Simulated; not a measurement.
# Yb4As4, PBE: a self-consistent calculation at fixed positions

Program: an electronic-structure code (development build), plane waves with its own PAW datasets. The cell is strained, with displaced atoms. It was generated, and needn't be a real material.

## Input

Lengths are in Å, energies in eV and positions fractional. Keys for the starting density, mixing and convergence are left out.

```yaml
crystal:
  lattice:
    - [-2.845244, -0.004356, 2.838814]
    - [2.853472, -5.729556, 2.855755]
    - [2.874587, 5.741958, 2.859444]
  atoms:
    - { symbol: Yb, position: [0.027557, 0.013068, 0.021917] }
    - { symbol: Yb, position: [0.98404, 0.500114, 0.512119] }
    - { symbol: Yb, position: [0.387996, 0.043087, 0.505262] }
    - { symbol: Yb, position: [0.547917, 0.505353, 0.01098] }
    - { symbol: As, position: [0.982471, 0.234835, 0.772815] }
    - { symbol: As, position: [0.942899, 0.74235, 0.321776] }
    - { symbol: As, position: [0.447018, 0.231933, 0.281327] }
    - { symbol: As, position: [0.532364, 0.756325, 0.724301] }
kpoints:
  mp_grid: { grid: [5, 3, 3], shift: [0.0, 0.0, 0.5] }
magnetization:
  spin_polarized: false
scf:
  occupations: { method: fermi_dirac }
  lower_state_search: "off"
hamiltonian:
  pseudopotentials: { kind: paw }
  xc: pbe
basis:
  ecutwfc: 420
```

## Result

- Free energy: -74611.0455 eV per cell, -9326.3807 eV per atom (its zero depends on the PAW datasets)
- Energy extrapolated to zero smearing: -74610.7714 eV per cell
- Valence electrons: 156
- k-points at the start of the run: 23
- Spin: not polarised

Electrons near each atom are the smooth valence density's integral over a sphere (radii in Å: Yb 1.40, As 1.40). The spheres may overlap, only waves up to 11 Å⁻¹ are summed, and the values aren't ionic charges.

| Atom | Electrons |
|---|---|
| Yb 1 | 22.09 |
| Yb 2 | 22.22 |
| Yb 3 | 22.33 |
| Yb 4 | 22.01 |
| As 5 | 14.34 |
| As 6 | 14.24 |
| As 7 | 14.45 |
| As 8 | 14.12 |

Long-wave Fourier components of the smooth valence density, as its integral over the cell times exp(-iG·r), in electrons:

| h k l | d, Å | Re | Im |
|---|---|---|---|
| 0 0 1 | 6.622 | -9.17 | -0.80 |
| 0 1 0 | 6.603 | 1.91 | -6.81 |
| 0 1 -1 | 5.736 | 1.61 | -1.13 |
| 0 1 1 | 4.046 | -0.34 | -3.70 |
| 1 0 0 | 4.019 | 5.08 | -4.06 |
| 0 1 -2 | 3.461 | -4.85 | -1.60 |
| 0 2 -1 | 3.453 | 11.6 | 8.58 |
| 1 0 -1 | 3.441 | 0.44 | 9.94 |
| 1 -1 0 | 3.434 | 14.5 | -22.2 |
| 1 1 0 | 3.432 | -9.44 | -20.9 |
| 1 0 1 | 3.431 | -6.08 | 11.6 |
| 0 0 2 | 3.311 | 31.0 | 1.40 |
| 0 2 0 | 3.301 | 24.0 | -17.7 |
| 1 1 -1 | 3.295 | 30.7 | -9.88 |

This state isn't known to be the ground state.
